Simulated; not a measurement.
# N2V2P2, a composed functional: a self-consistent calculation at fixed positions

Program: an electronic-structure code (development build), plane waves with its own PAW datasets. The cell is disordered. It was generated, and needn't be a real material.

## Input

Lengths are in Å, energies in eV and positions fractional. Keys for the starting density, mixing and convergence are left out.

```yaml
crystal:
  lattice:
    - [4.379016, -0.412495, -0.006844]
    - [0.438727, 4.055821, 0.182214]
    - [-0.356439, 0.294928, 4.218846]
  atoms:
    - { symbol: "N", position: [0.619613, 0.198579, 0.803544] }
    - { symbol: "N", position: [0.70384, 0.626407, 0.602138] }
    - { symbol: V, position: [0.127099, 0.327604, 0.839715] }
    - { symbol: V, position: [0.755272, 0.164598, 0.322187] }
    - { symbol: P, position: [0.283237, 0.82958, 0.487787] }
    - { symbol: P, position: [0.444982, 0.787194, 0.007061] }
kpoints:
  mp_grid: { grid: [4, 5, 4], shift: [0.0, 0.0, 0.5] }
magnetization:
  spin_polarized: false
scf:
  occupations: { method: fermi_dirac, width: 0.0519 }
  lower_state_search: "off"
hamiltonian:
  pseudopotentials: { kind: paw }
  xc: { exchange: pbe, correlation: pbe }
basis:
  ecutwfc: 420
```

## Result

- Free energy: -8099.8282 eV per cell, -1349.9714 eV per atom (its zero depends on the PAW datasets)
- Energy extrapolated to zero smearing: -8099.8010 eV per cell
- Valence electrons: 46
- k-points at the start of the run: 40
- Spin: not polarised

Electrons near each atom are the smooth valence density's integral over a sphere (radii in Å: N 1.02, V 1.40, P 1.39). The spheres may overlap, only waves up to 11 Å⁻¹ are summed, and the values aren't ionic charges.

| Atom | Electrons |
|---|---|
| N 1 | 4.76 |
| N 2 | 4.67 |
| V 3 | 12.19 |
| V 4 | 12.19 |
| P 5 | 4.95 |
| P 6 | 5.09 |

Long-wave Fourier components of the smooth valence density, as its integral over the cell times exp(-iG·r), in electrons:

| h k l | d, Å | Re | Im |
|---|---|---|---|
| 1 0 0 | 4.379 | -0.09 | 5.62 |
| 0 0 1 | 4.202 | -0.97 | 5.32 |
| 0 1 0 | 4.060 | 0.89 | -13.0 |
| 1 0 -1 | 3.185 | -7.03 | -9.74 |
| 0 1 1 | 3.088 | -0.64 | -11.4 |
| 1 1 0 | 3.013 | 0.58 | -1.01 |
| 1 -1 0 | 2.943 | -6.81 | 10.1 |
| 1 0 1 | 2.899 | 9.71 | -5.49 |
| 0 1 -1 | 2.776 | -3.41 | 3.84 |
| 1 -1 -1 | 2.587 | 1.71 | -2.81 |
| 1 1 1 | 2.465 | -1.83 | -11.2 |
| 1 1 -1 | 2.432 | -8.96 | 10.7 |
| 1 -1 1 | 2.266 | 1.03 | 9.07 |
| 2 0 0 | 2.189 | -8.38 | -8.87 |

This state isn't known to be the ground state.
